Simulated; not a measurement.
# Sc4Ag4, r2SCAN: a self-consistent calculation at fixed positions

Program: an electronic-structure code (development build), plane waves with its own PAW datasets. The cell is disordered. It was generated, and needn't be a real material.

## Input

Lengths are in Å, energies in eV and positions fractional. Keys for the starting density, mixing and convergence are left out.

```yaml
crystal:
  lattice:
    - [4.611154, -0.591754, -0.198237]
    - [-0.520678, 6.643551, 0.370558]
    - [-0.50212, -0.458675, 5.655775]
  atoms:
    - { symbol: Sc, position: [0.941751, 0.275841, 0.543152] }
    - { symbol: Sc, position: [0.451719, 0.059419, 0.128684] }
    - { symbol: Sc, position: [0.017781, 0.336304, 0.051224] }
    - { symbol: Sc, position: [0.85618, 0.845161, 0.908323] }
    - { symbol: Ag, position: [0.507437, 0.492826, 0.384414] }
    - { symbol: Ag, position: [0.385801, 0.048694, 0.615189] }
    - { symbol: Ag, position: [0.854809, 0.862458, 0.40134] }
    - { symbol: Ag, position: [0.273828, 0.65754, 0.725231] }
kpoints:
  mp_grid: { grid: [4, 3, 3], shift: [0.5, 0.0, 0.0] }
magnetization:
  spin_polarized: false
scf:
  occupations: { method: fermi_dirac }
  lower_state_search: "off"
hamiltonian:
  pseudopotentials: { kind: paw }
  xc: r2scan
basis:
  ecutwfc: 500
```

## Result

- Free energy: -38976.5005 eV per cell, -4872.0626 eV per atom (its zero depends on the PAW datasets)
- Energy extrapolated to zero smearing: -38976.3765 eV per cell
- Valence electrons: 120
- k-points at the start of the run: 18
- Spin: not polarised

Electrons near each atom are the smooth valence density's integral over a sphere (radii in Å: Sc 1.40, Ag 1.40). The spheres may overlap, only waves up to 11 Å⁻¹ are summed, and the values aren't ionic charges.

| Atom | Electrons |
|---|---|
| Sc 1 | 9.59 |
| Sc 2 | 9.54 |
| Sc 3 | 9.50 |
| Sc 4 | 9.48 |
| Ag 5 | 18.16 |
| Ag 6 | 18.26 |
| Ag 7 | 18.24 |
| Ag 8 | 18.22 |

Long-wave Fourier components of the smooth valence density, as the integral over the cell of the density times exp(-iG·r), in electrons:

| h k l | d, Å | Re | Im |
|---|---|---|---|
| 0 1 0 | 6.524 | 8.75 | 8.40 |
| 0 0 1 | 5.650 | -27.6 | 4.74 |
| 1 0 0 | 4.517 | -7.09 | -6.65 |
| 0 1 -1 | 4.367 | 9.21 | -6.71 |
| 0 1 1 | 4.181 | -8.99 | 0.90 |
| 1 -1 0 | 4.143 | 5.54 | 5.12 |
| 1 0 -1 | 3.767 | -10.5 | -2.76 |
| 1 -1 -1 | 3.490 | -7.63 | 29.3 |
| 1 1 0 | 3.395 | -0.73 | 8.54 |
| 1 0 1 | 3.330 | 31.3 | 1.52 |
| 0 2 0 | 3.262 | 9.88 | 4.03 |
| 1 -1 1 | 3.210 | -15.4 | -18.9 |
| 1 1 -1 | 3.074 | -13.7 | -2.40 |
| 1 -2 0 | 2.955 | -2.92 | -35.8 |

This state isn't known to be the ground state.
